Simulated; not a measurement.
# SrAsCu4, PBE +U with spin-orbit coupling: a self-consistent calculation at fixed positions

Program: an electronic-structure code (development build), plane waves with its own PAW datasets. The cell is a crystal's, with a point defect. It was generated, and needn't be a real material.

## Input

Lengths are in Å, energies in eV and positions fractional. Keys for the starting density, mixing and convergence are left out.

```yaml
crystal:
  lattice:
    - [2.088754, 3.629936, -0.008545]
    - [-2.124479, 3.650562, -0.012397]
    - [0.019072, -2.449321, 7.900835]
  atoms:
    - { symbol: Sr, position: [0.999921, 0.015618, 0.001558] }
    - { symbol: As, position: [0.254515, 0.251447, 0.732238] }
    - { symbol: Cu, position: [0.146609, 0.126385, 0.415883], spin: 1, spin_axis: [0.00231, -0.2961, 0.95515] }
    - { symbol: Cu, position: [0.809702, 0.846757, 0.562558], spin: 1, spin_axis: [0.00231, -0.2961, 0.95515] }
    - { symbol: Cu, position: [0.436588, 0.431539, 0.310707], spin: 1, spin_axis: [0.00231, -0.2961, 0.95515] }
    - { symbol: Cu, position: [0.578695, 0.532577, 0.676939], spin: 1, spin_axis: [0.00231, -0.2961, 0.95515] }
kpoints:
  mp_grid: { grid: [5, 5, 3], shift: [0.5, 0.5, 0.5] }
magnetization:
  noncollinear: true
  spin_orbit: true
scf:
  occupations: { method: fermi_dirac }
hamiltonian:
  pseudopotentials: { kind: paw_fr }
  xc: pbe
  hubbard:
    projectors: all-electron-ortho-atomic
    sites: [{ species: Cu, l: d, u_eff: 1.81 }]
basis:
  ecutwfc: 420
```

## Result

- Free energy: -34902.8596 eV per cell, -5817.1433 eV per atom (its zero depends on the PAW datasets)
- Energy extrapolated to zero smearing: -34902.8246 eV per cell
- Valence electrons: 101
- k-points at the start of the run: 75
- Spin: spinor wavefunctions, with every site's spin moment under 0.01 μB

Electrons near each atom are the smooth valence density's integral over a sphere (radii in Å: Sr 1.40, As 1.40, Cu 1.40). The spheres may overlap, only waves up to 11 Å⁻¹ are summed, and the values aren't ionic charges.

| Atom | Electrons |
|---|---|
| Sr 1 | 7.99 |
| As 2 | 14.24 |
| Cu 3 | 18.52 |
| Cu 4 | 18.48 |
| Cu 5 | 18.31 |
| Cu 6 | 18.69 |

Eigenvalues of the Hubbard occupation matrices (spin and orbital together):

- Cu 3 3d: 0.97 0.97 0.98 0.98 0.98 0.98 0.99 0.99 0.99 0.99
- Cu 4 3d: 0.98 0.98 0.98 0.98 0.98 0.98 0.99 0.99 0.99 0.99
- Cu 5 3d: 0.98 0.98 0.99 0.99 0.99 0.99 0.99 0.99 0.99 0.99
- Cu 6 3d: 0.97 0.97 0.97 0.97 0.98 0.98 0.99 0.99 0.99 0.99

Long-wave Fourier components of the smooth valence density, as its integral over the cell times exp(-iG·r), in electrons:

| h k l | d, Å | Re | Im |
|---|---|---|---|
| 0 0 1 | 7.894 | -40.3 | 11.0 |
| 0 0 2 | 3.947 | -7.76 | -1.57 |
| 0 1 0 | 3.617 | -4.19 | -13.5 |
| 1 1 -1 | 3.601 | 1.01 | 13.4 |
| 1 0 0 | 3.588 | -7.78 | -7.72 |
| 0 1 -1 | 3.503 | 8.12 | 2.22 |
| 1 1 0 | 3.474 | 5.86 | -1.05 |
| 1 0 -1 | 3.473 | 16.4 | -0.63 |
| 1 1 -2 | 3.109 | -12.6 | -5.41 |
| 0 1 1 | 3.108 | -8.70 | -3.21 |
| 1 0 1 | 3.094 | -9.67 | -4.27 |
| 0 1 -2 | 2.903 | 11.7 | 9.91 |
| 1 0 -2 | 2.884 | 3.36 | 8.50 |
| 1 1 1 | 2.878 | 12.1 | -9.92 |

This state isn't known to be the ground state.
